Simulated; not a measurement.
# Rh3Sc, r2SCAN: a self-consistent calculation at fixed positions

Program: an electronic-structure code (development build), plane waves with its own PAW datasets. The cell is a crystal's, with a point defect. It was generated, and needn't be a real material.

## Input

Lengths are in Å, energies in eV and positions fractional. Keys for the starting density, mixing and convergence are left out.

```yaml
crystal:
  lattice:
    - [3.893287, 0.022271, -0.012324]
    - [0.022271, 3.907771, 0.040688]
    - [-0.012324, 0.040688, 3.951946]
  atoms:
    - { symbol: Rh, position: [0.033193, 0.532001, 0.485793] }
    - { symbol: Sc, position: [0.504662, 0.988656, 0.500374] }
    - { symbol: Rh, position: [0.513214, 0.481946, 0.990947] }
    - { symbol: Rh, position: [0.005788, 0.030801, 0.977685] }
kpoints:
  mp_grid: { grid: [5, 5, 5], shift: [0.5, 0.5, 0.5] }
magnetization:
  spin_polarized: false
scf:
  occupations: { method: gaussian, width: 0.103 }
  lower_state_search: "off"
hamiltonian:
  pseudopotentials: { kind: paw }
  xc: r2scan
basis:
  ecutwfc: 500
```

## Result

- Free energy: -21388.8215 eV per cell, -5347.2054 eV per atom (its zero depends on the PAW datasets)
- Energy extrapolated to zero smearing: -21388.8122 eV per cell
- Valence electrons: 62
- k-points at the start of the run: 63
- Spin: not polarised

Electrons near each atom are the smooth valence density's integral over a sphere (radii in Å: Rh 1.40, Sc 1.40). The spheres may overlap, only waves up to 11 Å⁻¹ are summed, and the values aren't ionic charges.

| Atom | Electrons |
|---|---|
| Rh 1 | 16.39 |
| Sc 2 | 9.86 |
| Rh 3 | 16.39 |
| Rh 4 | 16.39 |

Long-wave Fourier components of the smooth valence density, as the integral over the cell of the density times exp(-iG·r), in electrons:

| h k l | d, Å | Re | Im |
|---|---|---|---|
| 0 0 1 | 3.951 | 5.06 | 1.42 |
| 0 1 0 | 3.907 | -5.05 | -0.79 |
| 1 0 0 | 3.893 | 4.90 | -1.85 |
| 0 1 1 | 2.808 | 4.25 | -3.80 |
| 1 0 -1 | 2.782 | -3.75 | 2.44 |
| 1 1 0 | 2.774 | 4.68 | 1.76 |
| 1 0 1 | 2.764 | -4.09 | 2.30 |
| 0 1 -1 | 2.750 | 3.14 | -7.11 |
| 1 -1 0 | 2.742 | 3.78 | 0.28 |
| 1 1 1 | 2.281 | 28.3 | -2.35 |
| 1 -1 -1 | 2.273 | 28.4 | -3.10 |
| 1 1 -1 | 2.260 | 26.9 | -6.65 |
| 1 -1 1 | 2.233 | 27.6 | 1.36 |
| 0 0 2 | 1.976 | 23.2 | 3.70 |

This state isn't known to be the ground state.
